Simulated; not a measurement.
# CuO2Eu2Cl2, PBE: a self-consistent calculation at fixed positions

Program: an electronic-structure code (development build), plane waves with its own PAW datasets. The cell is a known structure type with other elements put in, then strained and with its atoms displaced. It was generated, and needn't be a real material.

## Input

Lengths are in Å, energies in eV and positions fractional. Keys for the starting density, mixing and convergence are left out.

```yaml
crystal:
  lattice:
    - [0.015138, 4.110468, -0.000428]
    - [4.120653, 0.015138, 0.003417]
    - [2.061278, 2.063632, -7.90488]
  atoms:
    - { symbol: Cu, position: [0.968714, 0.978526, 0.004643] }
    - { symbol: O, position: [0.479813, 0.968851, 0.009437] }
    - { symbol: O, position: [0.976563, 0.440507, 0.024288] }
    - { symbol: Eu, position: [0.352461, 0.362945, 0.233726] }
    - { symbol: Eu, position: [0.622009, 0.625319, 0.811892] }
    - { symbol: Cl, position: [0.205613, 0.201924, 0.629115] }
    - { symbol: Cl, position: [0.809747, 0.782751, 0.377027] }
kpoints:
  mp_grid: { grid: [5, 5, 3], shift: [0.5, 0.0, 0.5] }
magnetization:
  spin_polarized: false
scf:
  occupations: { method: fermi_dirac }
  lower_state_search: "off"
hamiltonian:
  pseudopotentials: { kind: paw }
  xc: pbe
basis:
  ecutwfc: 420
```

## Result

- Free energy: -27447.7213 eV per cell, -3921.1030 eV per atom (its zero depends on the PAW datasets)
- Energy extrapolated to zero smearing: -27446.8155 eV per cell
- Valence electrons: 79
- k-points at the start of the run: 38
- Spin: not polarised

Electrons near each atom are the smooth valence density's integral over a sphere (radii in Å: Cu 1.40, O 0.95, Eu 1.40, Cl 1.28). The spheres may overlap, only waves up to 11 Å⁻¹ are summed, and the values aren't ionic charges.

| Atom | Electrons |
|---|---|
| Cu 1 | 18.77 |
| O 2 | 5.61 |
| O 3 | 5.60 |
| Eu 4 | 14.64 |
| Eu 5 | 14.69 |
| Cl 6 | 6.21 |
| Cl 7 | 6.22 |

Long-wave Fourier components of the smooth valence density, as its integral over the cell times exp(-iG·r), in electrons:

| h k l | d, Å | Re | Im |
|---|---|---|---|
| 0 0 1 | 7.906 | 28.1 | -2.65 |
| 0 1 0 | 3.989 | 2.52 | 0.81 |
| 0 1 1 | 3.986 | 0.32 | 3.67 |
| 1 0 1 | 3.978 | -0.83 | 3.35 |
| 1 0 0 | 3.978 | 3.22 | 1.85 |
| 0 0 2 | 3.953 | 6.13 | 2.79 |
| 0 1 -1 | 3.249 | 19.6 | 2.84 |
| 0 1 2 | 3.244 | 12.4 | -0.12 |
| 1 0 2 | 3.242 | 12.0 | 0.98 |
| 1 0 -1 | 3.241 | 18.8 | 6.70 |
| 1 1 1 | 2.921 | 29.8 | 0.94 |
| 1 -1 0 | 2.899 | 31.1 | 2.34 |
| 1 1 0 | 2.741 | -1.37 | 0.88 |
| 1 1 2 | 2.739 | 11.7 | 0.45 |

This state isn't known to be the ground state.
